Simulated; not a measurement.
# OCd, PBE: a self-consistent calculation at fixed positions

Program: an electronic-structure code (development build), plane waves with its own PAW datasets. The cell is a known structure type with other elements put in, then strained and with its atoms displaced. It was generated, and needn't be a real material.

## Input

Lengths are in Å, energies in eV and positions fractional. Keys for the starting density, mixing and convergence are left out.

```yaml
crystal:
  lattice:
    - [0.007666, 0.009398, 3.476669]
    - [3.165289, 0.025455, 0.007199]
    - [1.600053, 2.752552, -1.727371]
  atoms:
    - { symbol: O, position: [0.639169, 0.51037, 0.968541] }
    - { symbol: Cd, position: [0.990369, 0.99252, 0.994169] }
kpoints:
  mp_grid: { grid: [6, 7, 7], shift: [0.0, 0.0, 0.5] }
magnetization:
  spin_polarized: false
scf:
  occupations: { method: fermi_dirac }
  lower_state_search: "off"
hamiltonian:
  pseudopotentials: { kind: paw }
  xc: pbe
basis:
  ecutwfc: 420
```

## Result

- Free energy: -8820.4805 eV per cell, -4410.2403 eV per atom (its zero depends on the PAW datasets)
- Energy extrapolated to zero smearing: -8820.4781 eV per cell
- Valence electrons: 26
- k-points at the start of the run: 148
- Spin: not polarised

Electrons near each atom are the smooth valence density's integral over a sphere (radii in Å: O 0.95, Cd 1.40). The spheres may overlap, only waves up to 11 Å⁻¹ are summed, and the values aren't ionic charges.

| Atom | Electrons |
|---|---|
| O 1 | 5.65 |
| Cd 2 | 18.98 |

Long-wave Fourier components of the smooth valence density, as its integral over the cell times exp(-iG·r), in electrons:

| h k l | d, Å | Re | Im |
|---|---|---|---|
| 1 0 0 | 2.944 | 10.4 | 4.21 |
| 1 0 -1 | 2.930 | 11.1 | 4.20 |
| 0 1 1 | 2.761 | 8.43 | 0.50 |
| 0 0 1 | 2.744 | 16.8 | 1.29 |
| 0 1 0 | 2.723 | 8.35 | 0.86 |
| 1 1 0 | 2.346 | 13.2 | -1.77 |
| 1 -1 -1 | 2.335 | 13.0 | -3.34 |
| 1 1 1 | 1.797 | 9.83 | -0.54 |
| 1 -1 -2 | 1.786 | 8.87 | -2.80 |
| 1 -1 0 | 1.772 | 9.59 | -1.67 |
| 1 1 -1 | 1.770 | 8.89 | -1.66 |
| 2 0 -1 | 1.738 | 6.79 | -1.59 |
| 1 0 1 | 1.623 | 5.21 | 1.94 |
| 1 0 -2 | 1.615 | 6.18 | 1.85 |

This state isn't known to be the ground state.
